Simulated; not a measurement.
# Au2I6Cs2, r2SCAN: a self-consistent calculation at fixed positions

Program: an electronic-structure code (development build), plane waves with its own PAW datasets. The cell matches entry 2006239 of the Crystallography Open Database, at 1.004 times its volume per atom.

## Input

Lengths are in Å, energies in eV and positions fractional. Keys for the starting density, mixing and convergence are left out.

```yaml
crystal:
  lattice:
    - [0.0, 8.294325, 0.0]
    - [8.294325, 0.0, 0.0]
    - [4.147162, 4.147162, -6.053535]
  atoms:
    - { symbol: Au, position: [0.0, 0.0, 0.0] }
    - { symbol: Au, position: [0.5, 0.5, 0.0] }
    - { symbol: I, position: [0.2258, 0.2258, 0.0] }
    - { symbol: I, position: [0.2258, 0.7742, 0.0] }
    - { symbol: I, position: [0.7742, 0.7742, 0.0] }
    - { symbol: I, position: [0.7742, 0.2258, 0.0] }
    - { symbol: I, position: [0.7139, 0.7139, 0.5722] }
    - { symbol: I, position: [0.2861, 0.2861, 0.4278] }
    - { symbol: Cs, position: [0.75, 0.25, 0.5] }
    - { symbol: Cs, position: [0.25, 0.75, 0.5] }
kpoints:
  mp_grid: { grid: [3, 3, 3], shift: [0.0, 0.0, 0.5] }
magnetization:
  spin_polarized: false
scf:
  occupations: { method: fermi_dirac }
  lower_state_search: "off"
hamiltonian:
  pseudopotentials: { kind: paw }
  xc: r2scan
basis:
  ecutwfc: 500
```

## Result

- Free energy: -82875.3757 eV per cell, -8287.5376 eV per atom (its zero depends on the PAW datasets)
- Energy extrapolated to zero smearing: -82875.3740 eV per cell
- Valence electrons: 158
- k-points at the start of the run: 6
- Spin: not polarised

Electrons near each atom are the smooth valence density's integral over a sphere (radii in Å: Au 1.40, I 1.40, Cs 1.40). The spheres may overlap, only waves up to 11 Å⁻¹ are summed, and the values aren't ionic charges.

| Atom | Electrons |
|---|---|
| Au 1 | 17.90 |
| Au 2 | 17.84 |
| I 3 | 15.10 |
| I 4 | 15.10 |
| I 5 | 15.10 |
| I 6 | 15.10 |
| I 7 | 15.14 |
| I 8 | 15.14 |
| Cs 9 | 6.66 |
| Cs 10 | 6.66 |

Long-wave Fourier components of the smooth valence density, as its integral over the cell times exp(-iG·r), in electrons:

| h k l | d, Å | Re | Im |
|---|---|---|---|
| 0 1 1 | 6.843 | 2.31 | 0.00 |
| 1 0 0 | 6.843 | 2.31 | 0.00 |
| 0 1 0 | 6.843 | 2.31 | 0.00 |
| 1 0 1 | 6.843 | 2.31 | 0.00 |
| 0 0 1 | 6.053 | 52.5 | 0.00 |
| 1 1 1 | 5.865 | 50.7 | 0.00 |
| 1 -1 0 | 5.865 | 50.7 | 0.00 |
| 1 1 0 | 4.212 | 17.1 | 0.00 |
| 1 1 2 | 4.212 | 17.1 | 0.00 |
| 1 -1 1 | 4.212 | 17.1 | 0.00 |
| 1 -1 -1 | 4.212 | 17.1 | 0.00 |
| 0 2 1 | 4.147 | 15.6 | 0.00 |
| 2 0 1 | 4.147 | 15.6 | 0.00 |
| 0 1 2 | 3.629 | 21.8 | 0.00 |

This state isn't known to be the ground state.
